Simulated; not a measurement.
# Te2Au2Rb2, PBEsol: a self-consistent calculation at fixed positions

Program: an electronic-structure code (development build), plane waves with its own PAW datasets. The cell matches entry 1510283 of the Crystallography Open Database, at 1.005 times its volume per atom.

## Input

Lengths are in Å, energies in eV and positions fractional. Keys for the starting density, mixing and convergence are left out.

```yaml
crystal:
  lattice:
    - [5.946153, 0.0, 0.0]
    - [0.0, 5.086685, 0.0]
    - [0.0, 0.0, 7.217323]
  atoms:
    - { symbol: Te, position: [0.25, 0.0, 0.2965] }
    - { symbol: Te, position: [0.75, 0.0, 0.7035] }
    - { symbol: Au, position: [0.0, 0.0, 0.0] }
    - { symbol: Au, position: [0.5, 0.0, 0.0] }
    - { symbol: Rb, position: [0.25, 0.5, 0.7073] }
    - { symbol: Rb, position: [0.75, 0.5, 0.2927] }
kpoints:
  mp_grid: { grid: [3, 4, 3], shift: [0.0, 0.0, 0.5] }
magnetization:
  spin_polarized: false
scf:
  occupations: { method: methfessel_paxton, width: 0.027 }
  lower_state_search: "off"
hamiltonian:
  pseudopotentials: { kind: paw }
  xc: pbesol
basis:
  ecutwfc: 420
```

## Result

- Free energy: -46254.8190 eV per cell, -7709.1365 eV per atom (its zero depends on the PAW datasets)
- Energy extrapolated to zero smearing: -46254.8190 eV per cell
- Valence electrons: 88
- k-points at the start of the run: 12
- Spin: not polarised

Electrons near each atom are the smooth valence density's integral over a sphere (radii in Å: Te 1.40, Au 1.40, Rb 1.40). The spheres may overlap, only waves up to 11 Å⁻¹ are summed, and the values aren't ionic charges.

| Atom | Electrons |
|---|---|
| Te 1 | 14.19 |
| Te 2 | 14.19 |
| Au 3 | 17.89 |
| Au 4 | 17.89 |
| Rb 5 | 7.45 |
| Rb 6 | 7.45 |

Long-wave Fourier components of the smooth valence density, as its integral over the cell times exp(-iG·r), in electrons:

| h k l | d, Å | Re | Im |
|---|---|---|---|
| 0 0 1 | 7.217 | 22.4 | 0.00 |
| 0 1 0 | 5.087 | 44.8 | 0.00 |
| 1 0 1 | 4.589 | -12.1 | 0.00 |
| 1 0 -1 | 4.589 | 12.1 | 0.00 |
| 0 1 1 | 4.158 | 25.4 | 0.00 |
| 0 1 -1 | 4.158 | 25.4 | 0.00 |
| 0 0 2 | 3.609 | -0.08 | 0.00 |
| 1 1 1 | 3.407 | -29.1 | 0.00 |
| 1 1 -1 | 3.407 | 29.1 | 0.00 |
| 1 -1 1 | 3.407 | -29.1 | 0.00 |
| 1 -1 -1 | 3.407 | 29.1 | 0.00 |
| 1 0 2 | 3.085 | 6.34 | 0.00 |
| 1 0 -2 | 3.085 | -6.34 | 0.00 |
| 2 0 0 | 2.973 | -3.65 | 0.00 |

This state isn't known to be the ground state.
